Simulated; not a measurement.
# W4Sb8, r2SCAN: a self-consistent calculation at fixed positions

Program: an electronic-structure code (development build), plane waves with its own PAW datasets. The cell is a known structure type with other elements put in, at an estimated volume. It was generated, and needn't be a real material.

## Input

Lengths are in Å, energies in eV and positions fractional. Keys for the starting density, mixing and convergence are left out.

```yaml
crystal:
  lattice:
    - [5.93435, 0.0, 0.0]
    - [0.0, 3.302529, 0.0]
    - [0.0, 0.0, 13.291356]
  atoms:
    - { symbol: W, position: [0.5414, 0.0, 0.9851] }
    - { symbol: W, position: [0.4586, 0.5, 0.4851] }
    - { symbol: W, position: [0.9005, 0.5, 0.0] }
    - { symbol: W, position: [0.0995, 0.0, 0.5] }
    - { symbol: Sb, position: [0.2941, 0.5, 0.0965] }
    - { symbol: Sb, position: [0.7059, 0.0, 0.5965] }
    - { symbol: Sb, position: [0.3559, 0.0, 0.3449] }
    - { symbol: Sb, position: [0.6441, 0.5, 0.8449] }
    - { symbol: Sb, position: [0.8517, 0.5, 0.3893] }
    - { symbol: Sb, position: [0.1483, 0.0, 0.8893] }
    - { symbol: Sb, position: [0.8002, 0.0, 0.14] }
    - { symbol: Sb, position: [0.1998, 0.5, 0.64] }
kpoints:
  mp_grid: { grid: [3, 5, 2], shift: [0.5, 0.5, 0.5] }
magnetization:
  spin_polarized: false
scf:
  occupations: { method: cold, width: 0.1062 }
  lower_state_search: "off"
hamiltonian:
  pseudopotentials: { kind: paw }
  xc: r2scan
basis:
  ecutwfc: 500
```

## Result

- Free energy: -93573.0659 eV per cell, -7797.7555 eV per atom (its zero depends on the PAW datasets)
- Energy extrapolated to zero smearing: -93573.0590 eV per cell
- Valence electrons: 176
- k-points at the start of the run: 6
- Spin: not polarised

Electrons near each atom are the smooth valence density's integral over a sphere (radii in Å: W 1.40, Sb 1.40). The spheres may overlap, only waves up to 11 Å⁻¹ are summed, and the values aren't ionic charges.

| Atom | Electrons |
|---|---|
| W 1 | 13.03 |
| W 2 | 13.03 |
| W 3 | 13.04 |
| W 4 | 13.04 |
| Sb 5 | 13.31 |
| Sb 6 | 13.31 |
| Sb 7 | 13.44 |
| Sb 8 | 13.44 |
| Sb 9 | 13.32 |
| Sb 10 | 13.32 |
| Sb 11 | 13.45 |
| Sb 12 | 13.45 |

Long-wave Fourier components of the smooth valence density, as its integral over the cell times exp(-iG·r), in electrons:

| h k l | d, Å | Re | Im |
|---|---|---|---|
| 0 0 2 | 6.646 | 47.4 | 4.37 |
| 1 0 0 | 5.934 | -3.26 | 0.00 |
| 1 0 1 | 5.419 | 0.65 | 10.2 |
| 1 0 -1 | 5.419 | -0.65 | 10.2 |
| 1 0 2 | 4.426 | 1.26 | -4.55 |
| 1 0 -2 | 4.426 | 1.26 | 4.55 |
| 1 0 3 | 3.550 | -0.17 | -4.86 |
| 1 0 -3 | 3.550 | 0.17 | -4.86 |
| 0 0 4 | 3.323 | -32.3 | -5.91 |
| 0 1 1 | 3.205 | 0.34 | -5.85 |
| 0 1 -1 | 3.205 | 0.34 | 5.85 |
| 2 0 0 | 2.967 | -21.1 | 0.00 |
| 1 0 4 | 2.899 | -4.57 | 11.0 |
| 1 0 -4 | 2.899 | -4.57 | -11.0 |

This state isn't known to be the ground state.
